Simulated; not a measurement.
# MgN2Be2, a composed functional: a self-consistent calculation at fixed positions

Program: an electronic-structure code (development build), plane waves with its own PAW datasets. The cell is strained, with displaced atoms. It was generated, and needn't be a real material.

## Input

Lengths are in Å, energies in eV and positions fractional. Keys for the starting density, mixing and convergence are left out.

```yaml
crystal:
  lattice:
    - [1.491065, 2.613071, 0.050072]
    - [-1.504068, 2.620578, 0.029097]
    - [0.036112, 0.078694, 5.115289]
  atoms:
    - { symbol: Mg, position: [0.010115, 0.994461, 0.013352] }
    - { symbol: "N", position: [0.339536, 0.346435, 0.278721] }
    - { symbol: "N", position: [0.696042, 0.635691, 0.723455] }
    - { symbol: Be, position: [0.321376, 0.339726, 0.608442] }
    - { symbol: Be, position: [0.684531, 0.659807, 0.390074] }
kpoints:
  mp_grid: { grid: [7, 7, 4], shift: [0.0, 0.5, 0.5] }
magnetization:
  spin_polarized: false
scf:
  occupations: { method: fermi_dirac, width: 0.0206 }
  lower_state_search: "off"
hamiltonian:
  pseudopotentials: { kind: paw }
  xc: { exchange: r2scan, correlation: pbe }
basis:
  ecutwfc: 500
```

## Result

- Free energy: -2888.9893 eV per cell, -577.7979 eV per atom (its zero depends on the PAW datasets)
- Energy extrapolated to zero smearing: -2888.9893 eV per cell
- Valence electrons: 24
- k-points at the start of the run: 98
- Spin: not polarised

Electrons near each atom are the smooth valence density's integral over a sphere (radii in Å: Mg 1.40, N 1.02, Be 1.31). The spheres may overlap, only waves up to 11 Å⁻¹ are summed, and the values aren't ionic charges.

| Atom | Electrons |
|---|---|
| Mg 1 | 9.45 |
| N 2 | 5.17 |
| N 3 | 5.13 |
| Be 4 | 3.55 |
| Be 5 | 3.51 |

Long-wave Fourier components of the smooth valence density, as the integral over the cell of the density times exp(-iG·r), in electrons:

| h k l | d, Å | Re | Im |
|---|---|---|---|
| 0 0 1 | 5.113 | 5.00 | -0.69 |
| 1 1 0 | 2.616 | 3.48 | -0.02 |
| 0 1 0 | 2.605 | 2.38 | 0.00 |
| 1 0 0 | 2.593 | 3.64 | -0.11 |
| 0 0 2 | 2.557 | 0.86 | -1.04 |
| 1 1 1 | 2.358 | 11.6 | -1.05 |
| 1 0 1 | 2.339 | 2.25 | -0.40 |
| 0 1 1 | 2.324 | 3.12 | -0.48 |
| 0 1 -1 | 2.318 | 11.0 | 1.04 |
| 1 1 -1 | 2.300 | 2.38 | 0.55 |
| 1 0 -1 | 2.288 | 11.2 | -0.42 |
| 1 1 2 | 1.857 | 5.81 | -1.12 |
| 1 0 2 | 1.846 | 7.76 | -1.58 |
| 0 1 2 | 1.827 | 8.25 | -0.59 |

This state isn't known to be the ground state.
